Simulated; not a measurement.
# Hf4Si4Pd4, RPBE with spin-orbit coupling: a self-consistent calculation at fixed positions

Program: an electronic-structure code (development build), plane waves with its own PAW datasets. The cell is strained, with displaced atoms. It was generated, and needn't be a real material.

## Input

Lengths are in Å, energies in eV and positions fractional. Keys for the starting density, mixing and convergence are left out.

```yaml
crystal:
  lattice:
    - [6.706796, -0.011741, -0.028706]
    - [-0.006923, 3.865027, -0.141779]
    - [-0.033054, -0.276861, 7.904913]
  atoms:
    - { symbol: Hf, position: [0.970029, 0.288041, 0.209186] }
    - { symbol: Hf, position: [0.480858, 0.754052, 0.70064] }
    - { symbol: Hf, position: [0.568372, 0.335622, 0.315937] }
    - { symbol: Hf, position: [0.981154, 0.746186, 0.863126] }
    - { symbol: Si, position: [0.783414, 0.225288, 0.652481] }
    - { symbol: Si, position: [0.709145, 0.773257, 0.107645] }
    - { symbol: Si, position: [0.283492, 0.326292, 0.87217] }
    - { symbol: Si, position: [0.251093, 0.759297, 0.365047] }
    - { symbol: Pd, position: [0.119291, 0.277727, 0.529969] }
    - { symbol: Pd, position: [0.331787, 0.788198, 0.075546] }
    - { symbol: Pd, position: [0.613706, 0.21481, 0.988841] }
    - { symbol: Pd, position: [0.856308, 0.760402, 0.408137] }
kpoints:
  mp_grid: { grid: [3, 5, 3], shift: [0.0, 0.0, 0.5] }
magnetization:
  noncollinear: true
  spin_orbit: true
scf:
  occupations: { method: fermi_dirac, width: 0.0575 }
hamiltonian:
  pseudopotentials: { kind: paw_fr }
  xc: rpbe
basis:
  ecutwfc: 420
```

## Result

- Free energy: -93501.4223 eV per cell, -7791.7852 eV per atom (its zero depends on the PAW datasets)
- Energy extrapolated to zero smearing: -93501.3991 eV per cell
- Valence electrons: 192
- k-points at the start of the run: 23
- Spin: spinor wavefunctions, with every site's spin moment under 0.01 μB

Electrons near each atom are the smooth valence density's integral over a sphere (radii in Å: Hf 1.40, Si 1.40, Pd 1.40). The spheres may overlap, only waves up to 11 Å⁻¹ are summed, and the values aren't ionic charges.

| Atom | Electrons |
|---|---|
| Hf 1 | 24.17 |
| Hf 2 | 23.86 |
| Hf 3 | 24.12 |
| Hf 4 | 23.91 |
| Si 5 | 3.44 |
| Si 6 | 4.39 |
| Si 7 | 3.74 |
| Si 8 | 3.63 |
| Pd 9 | 17.46 |
| Pd 10 | 17.63 |
| Pd 11 | 17.90 |
| Pd 12 | 17.68 |

Long-wave Fourier components of the smooth valence density, as the integral over the cell of the density times exp(-iG·r), in electrons:

| h k l | d, Å | Re | Im |
|---|---|---|---|
| 0 0 1 | 7.889 | 6.74 | -16.2 |
| 1 0 0 | 6.707 | 2.66 | 12.3 |
| 1 0 -1 | 5.132 | -17.8 | 5.50 |
| 1 0 1 | 5.088 | 10.5 | -8.22 |
| 0 0 2 | 3.945 | -11.0 | 11.5 |
| 0 1 0 | 3.858 | -10.5 | 3.68 |
| 0 1 -1 | 3.568 | 54.1 | -1.85 |
| 1 0 -2 | 3.413 | 30.6 | -24.1 |
| 1 0 2 | 3.387 | -17.8 | 5.84 |
| 0 1 1 | 3.372 | -35.4 | 19.4 |
| 2 0 0 | 3.353 | 53.3 | 0.03 |
| 1 -1 0 | 3.350 | -11.8 | -0.88 |
| 1 1 0 | 3.338 | 9.49 | -4.18 |
| 1 1 -1 | 3.150 | 23.0 | 26.0 |

This state isn't known to be the ground state.
